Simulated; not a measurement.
# Cu2La2Sb3, PBEsol: a self-consistent calculation at fixed positions

Program: an electronic-structure code (development build), plane waves with its own PAW datasets. The cell is a crystal's, with a point defect. It was generated, and needn't be a real material.

## Input

Lengths are in Å, energies in eV and positions fractional. Keys for the starting density, mixing and convergence are left out.

```yaml
crystal:
  lattice:
    - [4.294391, -0.005459, 0.016946]
    - [-0.005459, 4.212001, 0.01596]
    - [0.042974, 0.040474, 10.906447]
  atoms:
    - { symbol: Cu, position: [0.840179, 0.365078, 0.480539] }
    - { symbol: Cu, position: [0.29343, 0.729961, 0.522989] }
    - { symbol: La, position: [0.249268, 0.2299, 0.219052] }
    - { symbol: La, position: [0.715015, 0.757804, 0.747997] }
    - { symbol: Sb, position: [0.779134, 0.323322, 0.989922] }
    - { symbol: Sb, position: [0.212809, 0.907556, 0.985611] }
    - { symbol: Sb, position: [0.802722, 0.701603, 0.307951] }
kpoints:
  mp_grid: { grid: [4, 4, 2], shift: [0.5, 0.5, 0.0] }
magnetization:
  spin_polarized: false
scf:
  occupations: { method: gaussian, width: 0.0641 }
  lower_state_search: "off"
hamiltonian:
  pseudopotentials: { kind: paw }
  xc: pbesol
basis:
  ecutwfc: 420
```

## Result

- Free energy: -44724.6485 eV per cell, -6389.2355 eV per atom (its zero depends on the PAW datasets)
- Energy extrapolated to zero smearing: -44724.6456 eV per cell
- Valence electrons: 105
- k-points at the start of the run: 16
- Spin: not polarised

Electrons near each atom are the smooth valence density's integral over a sphere (radii in Å: Cu 1.40, La 1.40, Sb 1.40). The spheres may overlap, only waves up to 11 Å⁻¹ are summed, and the values aren't ionic charges.

| Atom | Electrons |
|---|---|
| Cu 1 | 18.39 |
| Cu 2 | 18.16 |
| La 3 | 8.33 |
| La 4 | 8.12 |
| Sb 5 | 13.29 |
| Sb 6 | 13.32 |
| Sb 7 | 13.31 |

Long-wave Fourier components of the smooth valence density, as its integral over the cell times exp(-iG·r), in electrons:

| h k l | d, Å | Re | Im |
|---|---|---|---|
| 0 0 1 | 10.906 | -11.6 | -10.6 |
| 0 0 2 | 5.453 | 33.9 | 8.22 |
| 1 0 0 | 4.294 | 11.4 | 8.56 |
| 0 1 0 | 4.212 | -10.8 | 10.8 |
| 1 0 1 | 4.006 | 1.22 | -8.80 |
| 1 0 -1 | 3.985 | -3.42 | 3.15 |
| 0 1 1 | 3.939 | 12.6 | -8.31 |
| 0 1 -1 | 3.919 | 23.6 | -16.5 |
| 0 0 3 | 3.635 | -2.75 | 9.82 |
| 1 0 2 | 3.387 | -8.31 | -2.57 |
| 1 0 -2 | 3.361 | 21.3 | -14.4 |
| 0 1 2 | 3.345 | -7.26 | -10.4 |
| 0 1 -2 | 3.321 | -5.92 | -4.01 |
| 1 -1 0 | 3.011 | -24.5 | -12.3 |

This state isn't known to be the ground state.
